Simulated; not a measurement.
# CaIrF6, PBE: a self-consistent calculation at fixed positions

Program: an electronic-structure code (development build), plane waves with its own PAW datasets. The cell is a known structure type with other elements put in, then strained and with its atoms displaced. It was generated, and needn't be a real material.

## Input

Lengths are in Å, energies in eV and positions fractional. Keys for the starting density, mixing and convergence are left out.

```yaml
crystal:
  lattice:
    - [2.581819, 4.560844, 0.102168]
    - [-2.549989, 4.542467, -0.000401]
    - [-2.468557, 1.560751, 4.588444]
  atoms:
    - { symbol: Ca, position: [0.524265, 0.019544, 0.492541] }
    - { symbol: Ir, position: [0.046214, 0.954683, 0.989608] }
    - { symbol: F, position: [0.209062, 0.13239, 0.731983] }
    - { symbol: F, position: [0.651294, 0.463341, 0.763891] }
    - { symbol: F, position: [0.842641, 0.934922, 0.782988] }
    - { symbol: F, position: [0.725781, 0.905679, 0.233036] }
    - { symbol: F, position: [0.379755, 0.494454, 0.235289] }
    - { symbol: F, position: [0.104432, 0.128244, 0.259105] }
kpoints:
  mp_grid: { grid: [4, 5, 4], shift: [0.5, 0.5, 0.5] }
magnetization:
  spin_polarized: false
scf:
  occupations: { method: fermi_dirac }
  lower_state_search: "off"
hamiltonian:
  pseudopotentials: { kind: paw }
  xc: pbe
basis:
  ecutwfc: 420
```

## Result

- Free energy: -18599.6633 eV per cell, -2324.9579 eV per atom (its zero depends on the PAW datasets)
- Energy extrapolated to zero smearing: -18599.5474 eV per cell
- Valence electrons: 69
- k-points at the start of the run: 40
- Spin: not polarised

Electrons near each atom are the smooth valence density's integral over a sphere (radii in Å: Ca 1.40, Ir 1.40, F 0.96). The spheres may overlap, only waves up to 11 Å⁻¹ are summed, and the values aren't ionic charges.

| Atom | Electrons |
|---|---|
| Ca 1 | 9.54 |
| Ir 2 | 17.41 |
| F 3 | 6.90 |
| F 4 | 6.70 |
| F 5 | 7.01 |
| F 6 | 6.77 |
| F 7 | 6.86 |
| F 8 | 6.67 |

Long-wave Fourier components of the smooth valence density, as its integral over the cell times exp(-iG·r), in electrons:

| h k l | d, Å | Re | Im |
|---|---|---|---|
| 0 0 1 | 4.619 | 7.53 | 0.22 |
| 1 0 0 | 4.321 | 5.68 | -0.08 |
| 1 1 0 | 4.295 | 8.79 | 1.37 |
| 0 1 1 | 4.213 | 6.68 | 6.53 |
| 1 1 1 | 3.843 | 25.1 | 3.38 |
| 0 1 0 | 3.789 | 24.6 | -2.22 |
| 1 0 -1 | 3.686 | 22.3 | -4.37 |
| 1 0 1 | 2.803 | 8.67 | 1.13 |
| 1 1 -1 | 2.727 | 9.51 | -1.28 |
| 0 1 2 | 2.704 | 7.26 | 8.14 |
| 2 1 0 | 2.619 | -1.04 | -7.90 |
| 1 2 1 | 2.604 | -0.74 | 3.43 |
| 1 -1 -1 | 2.564 | -0.40 | -3.70 |
| 1 1 2 | 2.391 | 0.36 | 4.07 |

This state isn't known to be the ground state.
